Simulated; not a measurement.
# O, PBE: a self-consistent calculation at fixed positions

Program: an electronic-structure code (development build), plane waves with its own PAW datasets. The system is an isolated atom, molecule or cluster in a periodic box.

## Input

Lengths are in Å, energies in eV and positions fractional. Keys for the starting density, mixing and convergence are left out.

```yaml
crystal:
  lattice:
    - [8.496716, 0.0, 0.0]
    - [0.0, 10.810025, 0.0]
    - [0.0, 0.0, 8.376307]
  atoms:
    - { symbol: O, position: [0.894442, 0.575047, 0.461327] }
kpoints:
  mp_grid: { grid: [1, 1, 1], shift: [0.0, 0.0, 0.0] }
magnetization:
  spin_polarized: false
scf:
  occupations: { method: fermi_dirac }
  lower_state_search: "off"
hamiltonian:
  pseudopotentials: { kind: paw }
  xc: pbe
basis:
  ecutwfc: 420
```

## Result

- Free energy: -560.3389 eV per cell, -560.3389 eV per atom (its zero depends on the PAW datasets)
- Energy extrapolated to zero smearing: -560.1480 eV per cell
- Valence electrons: 6
- k-points at the start of the run: 1
- Spin: not polarised

Electrons near each atom are the smooth valence density's integral over a sphere (radii in Å: O 0.95). The spheres may overlap, only waves up to 11 Å⁻¹ are summed, and the values aren't ionic charges.

| Atom | Electrons |
|---|---|
| O 1 | 5.00 |

Long-wave Fourier components of the smooth valence density, as its integral over the cell times exp(-iG·r), in electrons:

| h k l | d, Å | Re | Im |
|---|---|---|---|
| 0 1 0 | 10.810 | -5.18 | 2.64 |
| 1 0 0 | 8.497 | 4.50 | 3.52 |
| 0 0 1 | 8.376 | -5.54 | -1.37 |
| 1 1 0 | 6.680 | -5.44 | -1.06 |
| 1 -1 0 | 6.680 | -2.34 | -5.03 |
| 0 1 1 | 6.621 | 5.39 | -1.25 |
| 0 1 -1 | 6.621 | 4.18 | -3.63 |
| 1 0 1 | 5.965 | -3.35 | -4.28 |
| 1 0 -1 | 5.965 | -4.96 | -2.22 |
| 0 2 0 | 5.405 | 3.13 | -4.31 |
| 1 1 1 | 5.223 | 4.79 | 2.22 |
| 1 1 -1 | 5.223 | 5.27 | -0.27 |
| 1 -1 1 | 5.223 | 1.01 | 5.18 |
| 1 -1 -1 | 5.223 | 3.32 | 4.11 |

This state isn't known to be the ground state.
